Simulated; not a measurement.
# AgLa, PBE: a self-consistent calculation at fixed positions

Program: an electronic-structure code (development build), plane waves with its own PAW datasets. The cell is a known structure type with other elements put in, at an estimated volume. It was generated, and needn't be a real material.

## Input

Lengths are in Å, energies in eV and positions fractional. Keys for the starting density, mixing and convergence are left out.

```yaml
crystal:
  lattice:
    - [3.720166, 0.0, 0.0]
    - [0.0, 3.720166, 0.0]
    - [0.0, 0.0, 3.720166]
  atoms:
    - { symbol: Ag, position: [0.0, 0.0, 0.0] }
    - { symbol: La, position: [0.5, 0.5, 0.5] }
kpoints:
  mp_grid: { grid: [5, 5, 5], shift: [0.0, 0.0, 0.0] }
magnetization:
  spin_polarized: false
scf:
  occupations: { method: fermi_dirac }
  lower_state_search: "off"
hamiltonian:
  pseudopotentials: { kind: paw }
  xc: pbe
basis:
  ecutwfc: 420
```

## Result

- Free energy: -13841.1293 eV per cell, -6920.5647 eV per atom (its zero depends on the PAW datasets)
- Energy extrapolated to zero smearing: -13841.0905 eV per cell
- Valence electrons: 30
- k-points at the start of the run: 10
- Spin: not polarised

Electrons near each atom are the smooth valence density's integral over a sphere (radii in Å: Ag 1.40, La 1.40). The spheres may overlap, only waves up to 11 Å⁻¹ are summed, and the values aren't ionic charges.

| Atom | Electrons |
|---|---|
| Ag 1 | 18.14 |
| La 2 | 8.23 |

Long-wave Fourier components of the smooth valence density, as its integral over the cell times exp(-iG·r), in electrons:

| h k l | d, Å | Re | Im |
|---|---|---|---|
| 0 0 1 | 3.720 | 9.02 | 0.00 |
| 0 1 0 | 3.720 | 9.02 | 0.00 |
| 1 0 0 | 3.720 | 9.02 | 0.00 |
| 0 1 1 | 2.631 | 14.4 | 0.00 |
| 0 1 -1 | 2.631 | 14.4 | 0.00 |
| 1 0 1 | 2.631 | 14.4 | 0.00 |
| 1 0 -1 | 2.631 | 14.4 | 0.00 |
| 1 1 0 | 2.631 | 14.4 | 0.00 |
| 1 -1 0 | 2.631 | 14.4 | 0.00 |
| 1 1 1 | 2.148 | 7.16 | 0.00 |
| 1 1 -1 | 2.148 | 7.16 | 0.00 |
| 1 -1 1 | 2.148 | 7.16 | 0.00 |
| 1 -1 -1 | 2.148 | 7.16 | 0.00 |
| 0 0 2 | 1.860 | 8.48 | 0.00 |

This state isn't known to be the ground state.
